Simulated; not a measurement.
# Bi4Pb2CdS9, a composed functional: a self-consistent calculation at fixed positions

Program: an electronic-structure code (development build), plane waves with its own PAW datasets. The cell is strained, with displaced atoms. It was generated, and needn't be a real material.

## Input

Lengths are in Å, energies in eV and positions fractional. Keys for the starting density, mixing and convergence are left out.

```yaml
crystal:
  lattice:
    - [-0.000609, 3.996319, -0.004956]
    - [6.65993, -1.999158, 0.103466]
    - [2.400145, 0.018049, -14.876241]
  atoms:
    - { symbol: Bi, position: [0.793043, 0.517478, 0.863289] }
    - { symbol: Bi, position: [0.245639, 0.505067, 0.130182] }
    - { symbol: Bi, position: [0.403664, 0.728065, 0.561989] }
    - { symbol: Bi, position: [0.66436, 0.344683, 0.448535] }
    - { symbol: Pb, position: [0.004477, 0.076441, 0.671308] }
    - { symbol: Pb, position: [0.956668, 0.918039, 0.336816] }
    - { symbol: Cd, position: [0.023071, 0.977406, 0.012319] }
    - { symbol: S, position: [0.502028, 0.247601, 0.031116] }
    - { symbol: S, position: [0.352919, 0.690466, 0.951924] }
    - { symbol: S, position: [0.137092, 0.259819, 0.849134] }
    - { symbol: S, position: [0.920112, 0.766884, 0.177941] }
    - { symbol: S, position: [0.996741, 0.99326, 0.499727] }
    - { symbol: S, position: [0.63723, 0.425883, 0.609305] }
    - { symbol: S, position: [0.268236, 0.600702, 0.381456] }
    - { symbol: S, position: [0.470036, 0.827215, 0.729981] }
    - { symbol: S, position: [0.672633, 0.22113, 0.280319] }
kpoints:
  mp_grid: { grid: [5, 3, 2], shift: [0.5, 0.0, 0.5] }
magnetization:
  spin_polarized: false
scf:
  occupations: { method: fermi_dirac }
  lower_state_search: "off"
hamiltonian:
  pseudopotentials: { kind: paw }
  xc:
    exchange: { pbe: { weight: 1.0, kappa: 1.288, mu: 0.2386 } }
    correlation: pbe
basis:
  ecutwfc: 420
```

## Result

- Free energy: -90134.3479 eV per cell, -5633.3967 eV per atom (its zero depends on the PAW datasets)
- Energy extrapolated to zero smearing: -90134.3350 eV per cell
- Valence electrons: 162
- k-points at the start of the run: 15
- Spin: not polarised

Electrons near each atom are the smooth valence density's integral over a sphere (radii in Å: Bi 1.40, Pb 1.40, Cd 1.40, S 1.32). The spheres may overlap, only waves up to 11 Å⁻¹ are summed, and the values aren't ionic charges.

| Atom | Electrons |
|---|---|
| Bi 1 | 12.67 |
| Bi 2 | 12.55 |
| Bi 3 | 12.76 |
| Bi 4 | 12.73 |
| Pb 5 | 12.05 |
| Pb 6 | 12.00 |
| Cd 7 | 18.66 |
| S 8 | 5.33 |
| S 9 | 5.30 |
| S 10 | 5.30 |
| S 11 | 5.28 |
| S 12 | 5.46 |
| S 13 | 5.38 |
| S 14 | 5.29 |
| S 15 | 5.37 |
| S 16 | 5.23 |

Long-wave Fourier components of the smooth valence density, as its integral over the cell times exp(-iG·r), in electrons:

| h k l | d, Å | Re | Im |
|---|---|---|---|
| 0 0 1 | 14.911 | -0.83 | 0.00 |
| 0 0 2 | 7.455 | 23.8 | -1.01 |
| 0 1 0 | 6.591 | 2.85 | 6.65 |
| 0 1 1 | 6.378 | -0.07 | 0.42 |
| 0 1 -1 | 5.730 | -2.81 | -0.16 |
| 0 1 2 | 5.335 | 8.43 | -5.31 |
| 0 0 3 | 4.970 | 10.9 | -2.20 |
| 0 1 -2 | 4.618 | -3.32 | 7.35 |
| 0 1 3 | 4.276 | 34.4 | -2.87 |
| 1 -1 0 | 3.825 | 20.9 | -2.27 |
| 1 0 0 | 3.824 | 18.3 | 0.29 |
| 1 0 1 | 3.744 | 13.6 | -14.5 |
| 1 -1 -1 | 3.741 | 14.5 | -4.57 |
| 0 0 4 | 3.728 | -7.48 | -5.05 |

This state isn't known to be the ground state.
